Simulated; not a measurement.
# Si8C7, PBE: a self-consistent calculation at fixed positions

Program: an electronic-structure code (development build), plane waves with its own PAW datasets. The cell is a crystal's, with a point defect. It was generated, and needn't be a real material.

## Input

Lengths are in Å, energies in eV and positions fractional. Keys for the starting density, mixing and convergence are left out.

```yaml
crystal:
  lattice:
    - [1.483894, 2.605242, 0.045326]
    - [-1.589282, 2.666088, -0.008544]
    - [0.352471, 0.138949, 19.049396]
  atoms:
    - { symbol: Si, position: [0.344239, 0.358151, 0.250421] }
    - { symbol: Si, position: [0.732718, 0.651352, 0.746093] }
    - { symbol: C, position: [0.333475, 0.327272, 0.970004] }
    - { symbol: C, position: [0.649867, 0.700534, 0.469183] }
    - { symbol: C, position: [0.960855, 0.963968, 0.099037] }
    - { symbol: C, position: [0.95059, 0.015554, 0.585387] }
    - { symbol: C, position: [0.346025, 0.268702, 0.344428] }
    - { symbol: C, position: [0.304651, 0.342421, 0.717886] }
    - { symbol: C, position: [0.640077, 0.670499, 0.218692] }
    - { symbol: Si, position: [0.339723, 0.359598, 0.629568] }
    - { symbol: Si, position: [0.664164, 0.668869, 0.126924] }
    - { symbol: Si, position: [0.934561, 0.000803, 0.999399] }
    - { symbol: Si, position: [0.029482, 0.000635, 0.49948] }
    - { symbol: Si, position: [0.328037, 0.33351, 0.874204] }
    - { symbol: Si, position: [0.688066, 0.668713, 0.376655] }
kpoints:
  mp_grid: { grid: [7, 7, 1], shift: [0.5, 0.0, 0.5] }
magnetization:
  spin_polarized: false
scf:
  occupations: { method: fermi_dirac }
  lower_state_search: "off"
hamiltonian:
  pseudopotentials: { kind: paw }
  xc: pbe
basis:
  ecutwfc: 420
```

## Result

- Free energy: -6837.5667 eV per cell, -455.8378 eV per atom (its zero depends on the PAW datasets)
- Energy extrapolated to zero smearing: -6837.5401 eV per cell
- Valence electrons: 60
- k-points at the start of the run: 25
- Spin: not polarised

Electrons near each atom are the smooth valence density's integral over a sphere (radii in Å: Si 1.40, C 1.06). The spheres may overlap, only waves up to 11 Å⁻¹ are summed, and the values aren't ionic charges.

| Atom | Electrons |
|---|---|
| Si 1 | 4.83 |
| Si 2 | 4.49 |
| C 3 | 4.38 |
| C 4 | 4.46 |
| C 5 | 4.39 |
| C 6 | 4.36 |
| C 7 | 4.39 |
| C 8 | 4.55 |
| C 9 | 4.45 |
| Si 10 | 4.78 |
| Si 11 | 5.12 |
| Si 12 | 4.74 |
| Si 13 | 5.24 |
| Si 14 | 3.45 |
| Si 15 | 4.93 |

Long-wave Fourier components of the smooth valence density, as its integral over the cell times exp(-iG·r), in electrons:

| h k l | d, Å | Re | Im |
|---|---|---|---|
| 0 0 1 | 19.039 | -2.53 | -3.52 |
| 0 0 2 | 9.519 | 1.45 | -3.63 |
| 0 0 3 | 6.346 | 2.79 | -0.76 |
| 0 0 4 | 4.760 | 2.47 | 2.79 |
| 0 0 5 | 3.808 | -0.96 | 3.76 |
| 0 0 6 | 3.173 | -1.75 | 0.41 |
| 0 0 7 | 2.720 | -0.61 | -0.04 |
| 0 1 0 | 2.700 | -0.85 | -1.58 |
| 0 1 -1 | 2.682 | -3.97 | -1.36 |
| 0 1 1 | 2.664 | 3.53 | -1.65 |
| 1 1 0 | 2.634 | -2.91 | 3.10 |
| 1 1 1 | 2.615 | -2.52 | 3.49 |
| 0 1 -2 | 2.614 | 2.26 | 4.79 |
| 1 0 0 | 2.607 | -2.01 | -0.76 |

This state isn't known to be the ground state.
